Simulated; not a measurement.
# Te8Au2Ag2, r2SCAN: a self-consistent calculation at fixed positions

Program: an electronic-structure code (development build), plane waves with its own PAW datasets. The cell is strained, with displaced atoms. It was generated, and needn't be a real material.

## Input

Lengths are in Å, energies in eV and positions fractional. Keys for the starting density, mixing and convergence are left out.

```yaml
crystal:
  lattice:
    - [-3.110108, 0.029154, 8.140607]
    - [-0.003866, 4.582642, 0.014345]
    - [-9.011533, 0.007714, 0.014907]
  atoms:
    - { symbol: Te, position: [0.008972, 0.999529, 0.711954] }
    - { symbol: Te, position: [0.516212, 0.068285, 0.804536] }
    - { symbol: Te, position: [0.986891, 0.937356, 0.296791] }
    - { symbol: Te, position: [0.525563, 0.970009, 0.180496] }
    - { symbol: Au, position: [0.975822, 0.940676, 0.064116] }
    - { symbol: Au, position: [0.531542, 0.020178, 0.497508] }
    - { symbol: Ag, position: [0.254248, 0.424495, 0.241931] }
    - { symbol: Ag, position: [0.752748, 0.591479, 0.72282] }
    - { symbol: Te, position: [0.224584, 0.487566, 0.958622] }
    - { symbol: Te, position: [0.271735, 0.4046, 0.540185] }
    - { symbol: Te, position: [0.748372, 0.595584, 0.06774] }
    - { symbol: Te, position: [0.722078, 0.601662, 0.448878] }
kpoints:
  mp_grid: { grid: [3, 4, 2], shift: [0.5, 0.5, 0.5] }
magnetization:
  spin_polarized: false
scf:
  occupations: { method: gaussian, width: 0.0239 }
  lower_state_search: "off"
hamiltonian:
  pseudopotentials: { kind: paw }
  xc: r2scan
basis:
  ecutwfc: 500
```

## Result

- Free energy: -97489.7219 eV per cell, -8124.1435 eV per atom (its zero depends on the PAW datasets)
- Energy extrapolated to zero smearing: -97489.7198 eV per cell
- Valence electrons: 204
- k-points at the start of the run: 12
- Spin: not polarised

Electrons near each atom are the smooth valence density's integral over a sphere (radii in Å: Te 1.40, Au 1.40, Ag 1.40). The spheres may overlap, only waves up to 11 Å⁻¹ are summed, and the values aren't ionic charges.

| Atom | Electrons |
|---|---|
| Te 1 | 13.99 |
| Te 2 | 14.01 |
| Te 3 | 14.61 |
| Te 4 | 14.15 |
| Au 5 | 18.33 |
| Au 6 | 17.97 |
| Ag 7 | 18.05 |
| Ag 8 | 18.05 |
| Te 9 | 14.00 |
| Te 10 | 14.02 |
| Te 11 | 14.24 |
| Te 12 | 14.28 |

Long-wave Fourier components of the smooth valence density, as its integral over the cell times exp(-iG·r), in electrons:

| h k l | d, Å | Re | Im |
|---|---|---|---|
| 0 0 1 | 8.413 | -0.74 | -9.93 |
| 1 0 0 | 8.135 | -2.19 | 10.4 |
| 1 0 1 | 7.300 | 7.11 | -8.96 |
| 1 0 -1 | 5.018 | 32.0 | 1.06 |
| 0 1 0 | 4.583 | 6.60 | 13.3 |
| 1 0 2 | 4.442 | -2.53 | -8.43 |
| 2 0 1 | 4.319 | 6.36 | 2.17 |
| 0 0 2 | 4.206 | -4.08 | -18.9 |
| 2 0 0 | 4.068 | -2.39 | -10.1 |
| 0 1 -1 | 4.025 | -4.38 | 10.1 |
| 0 1 1 | 4.023 | 4.78 | 5.32 |
| 1 1 0 | 4.004 | -34.9 | 24.6 |
| 1 -1 0 | 3.982 | 36.9 | -2.87 |
| 1 1 1 | 3.890 | 28.9 | 5.43 |

This state isn't known to be the ground state.
